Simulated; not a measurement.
# LaBi2O4I, RPBE with spin-orbit coupling: a self-consistent calculation at fixed positions

Program: an electronic-structure code (development build), plane waves with its own PAW datasets. The cell matches entry 1526533 of the Crystallography Open Database, at 1.033 times its volume per atom.

## Input

Lengths are in Å, energies in eV and positions fractional. Keys for the starting density, mixing and convergence are left out.

```yaml
crystal:
  lattice:
    - [4.044385, 0.0, 0.0]
    - [0.0, 4.044385, 0.0]
    - [0.0, 0.0, 9.760705]
  atoms:
    - { symbol: La, position: [0.0, 0.0, 0.0] }
    - { symbol: Bi, position: [0.5, 0.5, 0.7344] }
    - { symbol: Bi, position: [0.5, 0.5, 0.2656] }
    - { symbol: O, position: [0.5, 0.0, 0.847] }
    - { symbol: O, position: [0.0, 0.5, 0.847] }
    - { symbol: O, position: [0.5, 0.0, 0.153] }
    - { symbol: O, position: [0.0, 0.5, 0.153] }
    - { symbol: I, position: [0.0, 0.0, 0.5] }
kpoints:
  mp_grid: { grid: [5, 5, 2], shift: [0.5, 0.5, 0.5] }
magnetization:
  noncollinear: true
  spin_orbit: true
scf:
  occupations: { method: fermi_dirac, width: 0.0261 }
hamiltonian:
  pseudopotentials: { kind: paw_fr }
  xc: rpbe
basis:
  ecutwfc: 420
```

## Result

- Free energy: -40978.8674 eV per cell, -5122.3584 eV per atom (its zero depends on the PAW datasets)
- Energy extrapolated to zero smearing: -40978.8674 eV per cell
- Valence electrons: 82
- k-points at the start of the run: 6
- Spin: spinor wavefunctions, with every site's spin moment under 0.01 μB

Electrons near each atom are the smooth valence density's integral over a sphere (radii in Å: La 1.40, Bi 1.40, O 0.95, I 1.40). The spheres may overlap, only waves up to 11 Å⁻¹ are summed, and the values aren't ionic charges.

| Atom | Electrons |
|---|---|
| La 1 | 8.23 |
| Bi 2 | 12.66 |
| Bi 3 | 12.66 |
| O 4 | 5.65 |
| O 5 | 5.65 |
| O 6 | 5.65 |
| O 7 | 5.65 |
| I 8 | 15.13 |

Long-wave Fourier components of the smooth valence density, as its integral over the cell times exp(-iG·r), in electrons:

| h k l | d, Å | Re | Im |
|---|---|---|---|
| 0 0 1 | 9.761 | 4.46 | 0.00 |
| 0 0 2 | 4.880 | -8.77 | 0.00 |
| 0 1 0 | 4.044 | -1.41 | 0.00 |
| 1 0 0 | 4.044 | -1.41 | 0.00 |
| 0 1 1 | 3.736 | -4.38 | 0.00 |
| 0 1 -1 | 3.736 | -4.38 | 0.00 |
| 1 0 1 | 3.736 | -4.38 | 0.00 |
| 1 0 -1 | 3.736 | -4.38 | 0.00 |
| 0 0 3 | 3.254 | -19.7 | 0.00 |
| 0 1 2 | 3.114 | 30.8 | 0.00 |
| 0 1 -2 | 3.114 | 30.8 | 0.00 |
| 1 0 2 | 3.114 | 30.8 | 0.00 |
| 1 0 -2 | 3.114 | 30.8 | 0.00 |
| 1 1 0 | 2.860 | 10.7 | 0.00 |

This state isn't known to be the ground state.
